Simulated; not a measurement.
# TlAlF4Si2N6, PBEsol: a self-consistent calculation at fixed positions

Program: an electronic-structure code (development build), plane waves with its own PAW datasets. The cell is a stack of two films. It was generated, and needn't be a real material.

## Input

Lengths are in Å, energies in eV and positions fractional. Keys for the starting density, mixing and convergence are left out.

```yaml
crystal:
  lattice:
    - [3.572834, 0.064327, 0.042336]
    - [-0.064327, -3.63135, 0.069687]
    - [0.166999, -0.274888, 14.308558]
  atoms:
    - { symbol: Tl, position: [0.624025, 0.926803, 0.414285] }
    - { symbol: Al, position: [0.151385, 0.403815, 0.186963] }
    - { symbol: F, position: [0.562356, 0.457396, 0.182279] }
    - { symbol: F, position: [0.067905, 0.003873, 0.188412] }
    - { symbol: F, position: [0.150683, 0.415578, 0.044651] }
    - { symbol: F, position: [0.125544, 0.422142, 0.321283] }
    - { symbol: Si, position: [0.316532, 0.746271, 0.566587] }
    - { symbol: Si, position: [0.310394, 0.725278, 0.798238] }
    - { symbol: "N", position: [0.813639, 0.728674, 0.684136] }
    - { symbol: "N", position: [0.759992, 0.691844, 0.930146] }
    - { symbol: "N", position: [0.344695, 0.210799, 0.68255] }
    - { symbol: "N", position: [0.37799, 0.187371, 0.920748] }
    - { symbol: "N", position: [0.813885, 0.23321, 0.575436] }
    - { symbol: "N", position: [0.831586, 0.24827, 0.804045] }
kpoints:
  mp_grid: { grid: [5, 5, 2], shift: [0.0, 0.5, 0.5] }
magnetization:
  spin_polarized: false
scf:
  occupations: { method: fermi_dirac }
  lower_state_search: "off"
hamiltonian:
  pseudopotentials: { kind: paw }
  xc: pbesol
basis:
  ecutwfc: 420
```

## Result

- Free energy: -18513.3220 eV per cell, -1322.3801 eV per atom (its zero depends on the PAW datasets)
- Energy extrapolated to zero smearing: -18513.2103 eV per cell
- Valence electrons: 82
- k-points at the start of the run: 25
- Spin: not polarised

Electrons near each atom are the smooth valence density's integral over a sphere (radii in Å: Tl 1.40, Al 1.40, F 0.96, Si 1.40, N 1.02). The spheres may overlap, only waves up to 11 Å⁻¹ are summed, and the values aren't ionic charges.

| Atom | Electrons |
|---|---|
| Tl 1 | 11.25 |
| Al 2 | 6.56 |
| F 3 | 6.88 |
| F 4 | 6.88 |
| F 5 | 6.59 |
| F 6 | 6.68 |
| Si 7 | 2.89 |
| Si 8 | 2.72 |
| N 9 | 4.29 |
| N 10 | 4.06 |
| N 11 | 4.28 |
| N 12 | 4.08 |
| N 13 | 4.31 |
| N 14 | 4.22 |

Long-wave Fourier components of the smooth valence density, as its integral over the cell times exp(-iG·r), in electrons:

| h k l | d, Å | Re | Im |
|---|---|---|---|
| 0 0 1 | 14.297 | -0.80 | -4.55 |
| 0 0 2 | 7.149 | -5.83 | -0.56 |
| 0 0 3 | 4.766 | 0.51 | 0.07 |
| 0 1 0 | 3.627 | -2.69 | -8.72 |
| 0 0 4 | 3.574 | -6.63 | 12.3 |
| 1 0 0 | 3.570 | 1.32 | 1.30 |
| 0 1 1 | 3.549 | -9.83 | -1.24 |
| 1 0 1 | 3.484 | -2.28 | -10.1 |
| 0 1 -1 | 3.484 | -9.30 | -7.37 |
| 1 0 -1 | 3.444 | 10.5 | -5.81 |
| 0 1 2 | 3.287 | -2.09 | 7.54 |
| 1 0 2 | 3.226 | -8.06 | -2.38 |
| 0 1 -2 | 3.185 | 6.00 | -1.47 |
| 1 0 -2 | 3.163 | 0.15 | 6.28 |

This state isn't known to be the ground state.
